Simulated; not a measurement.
# Zn4Fe4Sb4, PBE: a self-consistent calculation at fixed positions

Program: an electronic-structure code (development build), plane waves with its own PAW datasets. The cell is strained, with displaced atoms. It was generated, and needn't be a real material.

## Input

Lengths are in Å, energies in eV and positions fractional. Keys for the starting density, mixing and convergence are left out.

```yaml
crystal:
  lattice:
    - [-2.903078, -0.096334, 2.720662]
    - [2.966321, -5.713782, 2.976573]
    - [3.04617, 5.600962, 2.671085]
  atoms:
    - { symbol: Zn, position: [0.03752, 0.395971, 0.124098] }
    - { symbol: Zn, position: [0.993413, 0.89122, 0.635113] }
    - { symbol: Zn, position: [0.47168, 0.354163, 0.612841] }
    - { symbol: Zn, position: [0.536102, 0.859439, 0.126775] }
    - { symbol: Fe, position: [0.943982, 0.104527, 0.385847] }
    - { symbol: Fe, position: [0.012211, 0.601412, 0.866363] }
    - { symbol: Fe, position: [0.53446, 0.094068, 0.876014] }
    - { symbol: Fe, position: [0.465738, 0.66208, 0.390503] }
    - { symbol: Sb, position: [0.035646, 0.00966, 0.014321] }
    - { symbol: Sb, position: [0.004289, 0.510387, 0.504188] }
    - { symbol: Sb, position: [0.463247, 0.999949, 0.498832] }
    - { symbol: Sb, position: [0.546531, 0.499625, 0.034522] }
kpoints:
  mp_grid: { grid: [5, 3, 3], shift: [0.0, 0.5, 0.5] }
magnetization:
  spin_polarized: false
scf:
  occupations: { method: fermi_dirac }
  lower_state_search: "off"
hamiltonian:
  pseudopotentials: { kind: paw }
  xc: pbe
basis:
  ecutwfc: 420
```

## Result

- Free energy: -57125.1471 eV per cell, -4760.4289 eV per atom (its zero depends on the PAW datasets)
- Energy extrapolated to zero smearing: -57124.9727 eV per cell
- Valence electrons: 172
- k-points at the start of the run: 23
- Spin: not polarised

Electrons near each atom are the smooth valence density's integral over a sphere (radii in Å: Zn 1.40, Fe 1.40, Sb 1.40). The spheres may overlap, only waves up to 11 Å⁻¹ are summed, and the values aren't ionic charges.

| Atom | Electrons |
|---|---|
| Zn 1 | 12.02 |
| Zn 2 | 11.87 |
| Zn 3 | 11.68 |
| Zn 4 | 11.84 |
| Fe 5 | 16.19 |
| Fe 6 | 15.90 |
| Fe 7 | 16.11 |
| Fe 8 | 16.25 |
| Sb 9 | 13.72 |
| Sb 10 | 13.67 |
| Sb 11 | 13.99 |
| Sb 12 | 13.80 |

Long-wave Fourier components of the smooth valence density, as its integral over the cell times exp(-iG·r), in electrons:

| h k l | d, Å | Re | Im |
|---|---|---|---|
| 0 1 0 | 6.750 | 4.48 | 4.22 |
| 0 0 1 | 6.559 | -2.65 | -1.66 |
| 0 1 -1 | 5.651 | -6.59 | -2.66 |
| 0 1 1 | 4.115 | -0.59 | -0.05 |
| 1 0 0 | 3.967 | 0.34 | 0.11 |
| 1 0 -1 | 3.522 | 0.09 | 0.78 |
| 0 2 -1 | 3.465 | 6.44 | -2.50 |
| 1 -1 0 | 3.456 | -7.40 | 7.62 |
| 0 1 -2 | 3.387 | 3.41 | -8.53 |
| 1 1 0 | 3.386 | -2.49 | 2.30 |
| 0 2 0 | 3.375 | 44.7 | -13.5 |
| 1 1 -1 | 3.325 | 28.4 | 11.2 |
| 1 0 1 | 3.280 | 2.24 | 7.27 |
| 0 0 2 | 3.280 | 40.0 | 6.80 |

This state isn't known to be the ground state.
